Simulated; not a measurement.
# CsCrP2S7, PBE: a self-consistent calculation at fixed positions

Program: an electronic-structure code (development build), plane waves with its own PAW datasets. The cell is disordered. It was generated, and needn't be a real material.

## Input

Lengths are in Å, energies in eV and positions fractional. Keys for the starting density, mixing and convergence are left out.

```yaml
crystal:
  lattice:
    - [6.454667, -0.221564, -0.25593]
    - [0.142989, 6.351592, -0.200278]
    - [1.273609, -0.108344, 7.498128]
  atoms:
    - { symbol: Cs, position: [0.426856, 0.228439, 0.650071] }
    - { symbol: Cr, position: [0.925619, 0.863339, 0.565076] }
    - { symbol: P, position: [0.244964, 0.911596, 0.251119] }
    - { symbol: P, position: [0.16035, 0.798612, 0.913332] }
    - { symbol: S, position: [0.631481, 0.863654, 0.065034] }
    - { symbol: S, position: [0.923701, 0.637308, 0.203864] }
    - { symbol: S, position: [0.549402, 0.716951, 0.405308] }
    - { symbol: S, position: [0.824679, 0.555236, 0.84636] }
    - { symbol: S, position: [0.477394, 0.410777, 0.1559] }
    - { symbol: S, position: [0.898129, 0.141616, 0.891644] }
    - { symbol: S, position: [0.021893, 0.271368, 0.347111] }
kpoints:
  mp_grid: { grid: [3, 3, 3], shift: [0.0, 0.5, 0.0] }
magnetization:
  spin_polarized: false
scf:
  occupations: { method: fermi_dirac }
  lower_state_search: "off"
hamiltonian:
  pseudopotentials: { kind: paw }
  xc: pbe
basis:
  ecutwfc: 420
```

## Result

- Free energy: -16863.6805 eV per cell, -1533.0619 eV per atom (its zero depends on the PAW datasets)
- Energy extrapolated to zero smearing: -16863.3961 eV per cell
- Valence electrons: 75
- k-points at the start of the run: 14
- Spin: not polarised

Electrons near each atom are the smooth valence density's integral over a sphere (radii in Å: Cs 1.40, Cr 1.40, P 1.39, S 1.32). The spheres may overlap, only waves up to 11 Å⁻¹ are summed, and the values aren't ionic charges.

| Atom | Electrons |
|---|---|
| Cs 1 | 6.68 |
| Cr 2 | 12.54 |
| P 3 | 3.89 |
| P 4 | 3.85 |
| S 5 | 4.88 |
| S 6 | 4.91 |
| S 7 | 4.96 |
| S 8 | 4.95 |
| S 9 | 4.86 |
| S 10 | 4.91 |
| S 11 | 4.91 |

Long-wave Fourier components of the smooth valence density, as its integral over the cell times exp(-iG·r), in electrons:

| h k l | d, Å | Re | Im |
|---|---|---|---|
| 0 0 1 | 7.537 | -3.63 | -2.15 |
| 1 0 0 | 6.410 | 9.86 | 8.92 |
| 0 1 0 | 6.351 | 6.05 | 11.0 |
| 1 0 1 | 5.225 | -8.16 | 5.61 |
| 0 1 -1 | 4.957 | -9.33 | -7.63 |
| 0 1 1 | 4.762 | -2.79 | 2.89 |
| 1 0 -1 | 4.600 | -0.65 | -3.64 |
| 1 -1 0 | 4.523 | 13.8 | -7.98 |
| 1 1 0 | 4.500 | -0.73 | 5.75 |
| 1 -1 1 | 4.101 | -4.82 | 4.20 |
| 1 1 1 | 3.972 | -7.99 | -4.50 |
| 0 0 2 | 3.768 | 2.30 | -4.05 |
| 1 1 -1 | 3.763 | 8.87 | -8.65 |
| 1 -1 -1 | 3.689 | -16.4 | -0.02 |

This state isn't known to be the ground state.
